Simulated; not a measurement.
# Cl8Zr2, r2SCAN: a self-consistent calculation at fixed positions

Program: an electronic-structure code (development build), plane waves with its own PAW datasets. The cell matches entry 1537550 of the Crystallography Open Database, at 0.988 times its volume per atom.

## Input

Lengths are in Å, energies in eV and positions fractional. Keys for the starting density, mixing and convergence are left out.

```yaml
crystal:
  lattice:
    - [6.33454572, 0.0, 0.0]
    - [0.0, 7.37619559, 0.0]
    - [-2.0591008, 0.0, 5.87986456]
  atoms:
    - { symbol: Cl, position: [0.2263, 0.1076, 0.9978] }
    - { symbol: Cl, position: [0.7737, 0.1076, 0.5022] }
    - { symbol: Cl, position: [0.7737, 0.8924, 0.0022] }
    - { symbol: Cl, position: [0.2263, 0.8924, 0.4978] }
    - { symbol: Zr, position: [0.0, 0.1641, 0.25] }
    - { symbol: Zr, position: [0.0, 0.8359, 0.75] }
    - { symbol: Cl, position: [0.7448, 0.3629, 0.0205] }
    - { symbol: Cl, position: [0.2552, 0.3629, 0.4795] }
    - { symbol: Cl, position: [0.2552, 0.6371, 0.9795] }
    - { symbol: Cl, position: [0.7448, 0.6371, 0.5205] }
kpoints:
  mp_grid: { grid: [3, 3, 3], shift: [0.0, 0.0, 0.0] }
magnetization:
  spin_polarized: false
scf:
  occupations: { method: tetrahedron }
  lower_state_search: "off"
hamiltonian:
  pseudopotentials: { kind: paw }
  xc: r2scan
basis:
  ecutwfc: 500
```

## Result

- Free energy: -17079.1708 eV per cell, -1707.9171 eV per atom (its zero depends on the PAW datasets)
- Valence electrons: 80
- k-points at the start of the run: 10
- Spin: not polarised

Electrons near each atom are the smooth valence density's integral over a sphere (radii in Å: Cl 1.28, Zr 1.40). The spheres may overlap, only waves up to 11 Å⁻¹ are summed, and the values aren't ionic charges.

| Atom | Electrons |
|---|---|
| Cl 1 | 6.28 |
| Cl 2 | 6.28 |
| Cl 3 | 6.28 |
| Cl 4 | 6.28 |
| Zr 5 | 10.05 |
| Zr 6 | 10.05 |
| Cl 7 | 6.26 |
| Cl 8 | 6.26 |
| Cl 9 | 6.26 |
| Cl 10 | 6.26 |

Long-wave Fourier components of the smooth valence density, as its integral over the cell times exp(-iG·r), in electrons:

| h k l | d, Å | Re | Im |
|---|---|---|---|
| 0 1 0 | 7.376 | 13.6 | 0.00 |
| 1 0 0 | 5.979 | 21.7 | 0.00 |
| 1 1 0 | 4.644 | 11.4 | 0.00 |
| 1 -1 0 | 4.644 | 11.4 | 0.00 |
| 0 1 1 | 4.598 | -16.0 | 0.00 |
| 0 1 -1 | 4.598 | 16.0 | 0.00 |
| 1 1 -1 | 4.208 | 16.1 | 0.00 |
| 1 -1 -1 | 4.208 | -16.1 | 0.00 |
| 0 2 0 | 3.688 | -5.70 | 0.00 |
| 1 1 1 | 3.260 | -8.50 | 0.00 |
| 1 -1 1 | 3.260 | 8.50 | 0.00 |
| 1 2 0 | 3.139 | -5.16 | 0.00 |
| 1 -2 0 | 3.139 | -5.16 | 0.00 |
| 0 2 1 | 3.124 | -8.49 | 0.00 |

This state isn't known to be the ground state.
